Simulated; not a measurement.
# K2CaLiS2, PBE: a self-consistent calculation at fixed positions

Program: an electronic-structure code (development build), plane waves with its own PAW datasets. The cell is a crystal's, with a point defect. It was generated, and needn't be a real material.

## Input

Lengths are in Å, energies in eV and positions fractional. Keys for the starting density, mixing and convergence are left out.

```yaml
crystal:
  lattice:
    - [2.762487, 4.622501, 0.051503]
    - [-2.620425, 4.540481, -0.006782]
    - [0.095723, 0.042404, 9.156242]
  atoms:
    - { symbol: K, position: [0.997753, 0.027656, 0.995534] }
    - { symbol: K, position: [0.944, 0.030207, 0.505433] }
    - { symbol: Ca, position: [0.662805, 0.646676, 0.256576] }
    - { symbol: Li, position: [0.343108, 0.341583, 0.765222] }
    - { symbol: S, position: [0.336516, 0.314246, 0.254516] }
    - { symbol: S, position: [0.659765, 0.635048, 0.754213] }
kpoints:
  mp_grid: { grid: [4, 4, 2], shift: [0.5, 0.0, 0.5] }
magnetization:
  spin_polarized: false
scf:
  occupations: { method: fermi_dirac }
hamiltonian:
  pseudopotentials: { kind: paw }
  xc: pbe
total_charge: -1
basis:
  ecutwfc: 420
```

## Result

- Free energy: -6901.6792 eV per cell, -1150.2799 eV per atom (its zero depends on the PAW datasets)
- Energy extrapolated to zero smearing: -6901.6192 eV per cell
- Valence electrons: 44
- k-points at the start of the run: 16
- Spin: not polarised

Electrons near each atom are the smooth valence density's integral over a sphere (radii in Å: K 1.40, Ca 1.40, Li 1.40, S 1.32). The spheres may overlap, only waves up to 11 Å⁻¹ are summed, and the values aren't ionic charges.

| Atom | Electrons |
|---|---|
| K 1 | 7.83 |
| K 2 | 7.83 |
| Ca 3 | 8.38 |
| Li 4 | 2.32 |
| S 5 | 5.18 |
| S 6 | 5.12 |

Long-wave Fourier components of the smooth valence density, as its integral over the cell times exp(-iG·r), in electrons:

| h k l | d, Å | Re | Im |
|---|---|---|---|
| 0 0 1 | 9.154 | -0.12 | -5.87 |
| 1 0 0 | 4.702 | 3.15 | 6.93 |
| 1 1 0 | 4.580 | 5.74 | -5.53 |
| 0 1 0 | 4.578 | 2.72 | 0.90 |
| 0 0 2 | 4.577 | -4.92 | 1.42 |
| 1 0 1 | 4.222 | 0.99 | 0.45 |
| 1 0 -1 | 4.144 | -0.16 | -5.02 |
| 0 1 -1 | 4.117 | -0.43 | -2.40 |
| 1 1 1 | 4.111 | -1.00 | 1.57 |
| 1 1 -1 | 4.081 | 1.15 | -5.05 |
| 0 1 1 | 4.073 | 0.56 | 2.19 |
| 1 0 2 | 3.318 | 18.0 | -2.26 |
| 0 1 -2 | 3.259 | 18.4 | -3.84 |
| 1 1 2 | 3.252 | 16.3 | 3.73 |

This state isn't known to be the ground state.
